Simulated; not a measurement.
# MnI2, PBE: a self-consistent calculation at fixed positions

Program: an electronic-structure code (development build), plane waves with its own PAW datasets. The cell matches entry 9009110 of the Crystallography Open Database, at 0.991 times its volume per atom.

## Input

Lengths are in Å, energies in eV and positions fractional. Keys for the starting density, mixing and convergence are left out.

```yaml
crystal:
  lattice:
    - [4.148051, 0.0, 0.0]
    - [-2.074025, 3.592322, 0.0]
    - [0.0, 0.0, 6.80041]
  atoms:
    - { symbol: Mn, position: [0.0, 0.0, 0.0] }
    - { symbol: I, position: [0.33333, 0.66667, 0.25] }
    - { symbol: I, position: [0.66667, 0.33333, 0.75] }
kpoints:
  mp_grid: { grid: [5, 5, 3], shift: [0.0, 0.0, 0.0] }
magnetization:
  spin_polarized: false
scf:
  occupations: { method: fermi_dirac }
  lower_state_search: "off"
hamiltonian:
  pseudopotentials: { kind: paw }
  xc: pbe
basis:
  ecutwfc: 420
```

## Result

- Free energy: -18923.4042 eV per cell, -6307.8014 eV per atom (its zero depends on the PAW datasets)
- Energy extrapolated to zero smearing: -18923.2802 eV per cell
- Valence electrons: 49
- k-points at the start of the run: 12
- Spin: not polarised

Electrons near each atom are the smooth valence density's integral over a sphere (radii in Å: Mn 1.40, I 1.40). The spheres may overlap, only waves up to 11 Å⁻¹ are summed, and the values aren't ionic charges.

| Atom | Electrons |
|---|---|
| Mn 1 | 13.92 |
| I 2 | 15.02 |
| I 3 | 15.02 |

Long-wave Fourier components of the smooth valence density, as its integral over the cell times exp(-iG·r), in electrons:

| h k l | d, Å | Re | Im |
|---|---|---|---|
| 0 0 1 | 6.800 | 13.8 | 0.00 |
| 1 0 0 | 3.592 | -0.17 | 0.00 |
| 1 -1 0 | 3.592 | -0.17 | 0.00 |
| 0 1 0 | 3.592 | -0.17 | 0.00 |
| 0 0 2 | 3.400 | -11.2 | 0.00 |
| 1 0 1 | 3.176 | -7.64 | 0.00 |
| 1 0 -1 | 3.176 | 29.0 | 0.00 |
| 1 -1 1 | 3.176 | 29.0 | 0.00 |
| 1 -1 -1 | 3.176 | -7.64 | 0.00 |
| 0 1 1 | 3.176 | 29.0 | 0.00 |
| 0 1 -1 | 3.176 | -7.64 | 0.00 |
| 1 0 2 | 2.469 | 17.4 | 0.00 |
| 1 0 -2 | 2.469 | 17.4 | 0.00 |
| 1 -1 2 | 2.469 | 17.4 | 0.00 |

This state isn't known to be the ground state.
